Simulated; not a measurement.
# O10Sr2CsTa3, a composed functional: a self-consistent calculation at fixed positions

Program: an electronic-structure code (development build), plane waves with its own PAW datasets. The cell is strained, with displaced atoms. It was generated, and needn't be a real material.

## Input

Lengths are in Å, energies in eV and positions fractional. Keys for the starting density, mixing and convergence are left out.

```yaml
crystal:
  lattice:
    - [3.94010956, -0.01562565, 0.00930102]
    - [-0.01562565, 3.96843271, 0.0044562]
    - [0.03706071, 0.01775611, 15.9166809]
  atoms:
    - { symbol: O, position: [0.00595881, 0.50349543, 0.25587064] }
    - { symbol: O, position: [0.49703029, 0.99983102, 0.2565963] }
    - { symbol: O, position: [0.99635101, 0.50055664, 0.74053599] }
    - { symbol: O, position: [0.4948318, 0.00531733, 0.74249097] }
    - { symbol: Sr, position: [0.4994545, 0.49622416, 0.14323643] }
    - { symbol: Sr, position: [0.49862443, 0.49715763, 0.85436991] }
    - { symbol: O, position: [0.00243003, 0.00035313, 0.39548721] }
    - { symbol: O, position: [0.00727331, 0.99788276, 0.60281413] }
    - { symbol: Cs, position: [0.50105491, 0.50939295, 0.50044107] }
    - { symbol: Ta, position: [0.00089799, 0.99762996, 0.28289336] }
    - { symbol: Ta, position: [0.00059038, 0.99937642, 0.71741367] }
    - { symbol: O, position: [0.00066768, 0.00257923, 0.12884691] }
    - { symbol: O, position: [0.0038011, 0.00637803, 0.87147016] }
    - { symbol: O, position: [0.99667322, 0.49713803, 0.00023719] }
    - { symbol: O, position: [0.50613202, 0.0035374, 0.00036088] }
    - { symbol: Ta, position: [0.99746822, 0.99957663, 0.00132383] }
kpoints:
  mp_grid: { grid: [5, 5, 2], shift: [0.0, 0.0, 0.5] }
magnetization:
  spin_polarized: false
scf:
  occupations: { method: fermi_dirac }
  lower_state_search: "off"
hamiltonian:
  pseudopotentials: { kind: paw }
  xc:
    exchange: { pbe: { weight: 1.0, kappa: 0.788, mu: 0.1273 } }
    correlation: pbe
basis:
  ecutwfc: 420
```

## Result

- Free energy: -47566.9846 eV per cell, -2972.9365 eV per atom (its zero depends on the PAW datasets)
- Energy extrapolated to zero smearing: -47566.9846 eV per cell
- Valence electrons: 128
- k-points at the start of the run: 25
- Spin: not polarised

Electrons near each atom are the smooth valence density's integral over a sphere (radii in Å: O 0.95, Sr 1.40, Cs 1.40, Ta 1.40). The spheres may overlap, only waves up to 11 Å⁻¹ are summed, and the values aren't ionic charges.

| Atom | Electrons |
|---|---|
| O 1 | 5.74 |
| O 2 | 5.75 |
| O 3 | 5.75 |
| O 4 | 5.76 |
| Sr 5 | 8.02 |
| Sr 6 | 8.02 |
| O 7 | 5.69 |
| O 8 | 5.66 |
| Cs 9 | 6.68 |
| Ta 10 | 11.92 |
| Ta 11 | 11.87 |
| O 12 | 5.65 |
| O 13 | 5.64 |
| O 14 | 5.77 |
| O 15 | 5.78 |
| Ta 16 | 11.87 |

Long-wave Fourier components of the smooth valence density, as the integral over the cell of the density times exp(-iG·r), in electrons:

| h k l | d, Å | Re | Im |
|---|---|---|---|
| 0 0 1 | 15.916 | 20.2 | -0.07 |
| 0 0 2 | 7.958 | -15.3 | -0.60 |
| 0 0 3 | 5.306 | 11.7 | -0.41 |
| 0 0 4 | 3.979 | 24.8 | -0.36 |
| 0 1 0 | 3.968 | 28.9 | -0.28 |
| 1 0 0 | 3.940 | 28.8 | -0.49 |
| 0 1 1 | 3.853 | 1.27 | -1.06 |
| 0 1 -1 | 3.848 | 0.51 | -0.70 |
| 1 0 1 | 3.829 | 0.75 | 0.37 |
| 1 0 -1 | 3.820 | 0.86 | 0.72 |
| 0 1 2 | 3.554 | -5.31 | 0.19 |
| 0 1 -2 | 3.548 | -5.51 | -0.12 |
| 1 0 2 | 3.538 | -5.36 | 0.63 |
| 1 0 -2 | 3.524 | -5.35 | 0.95 |

This state isn't known to be the ground state.
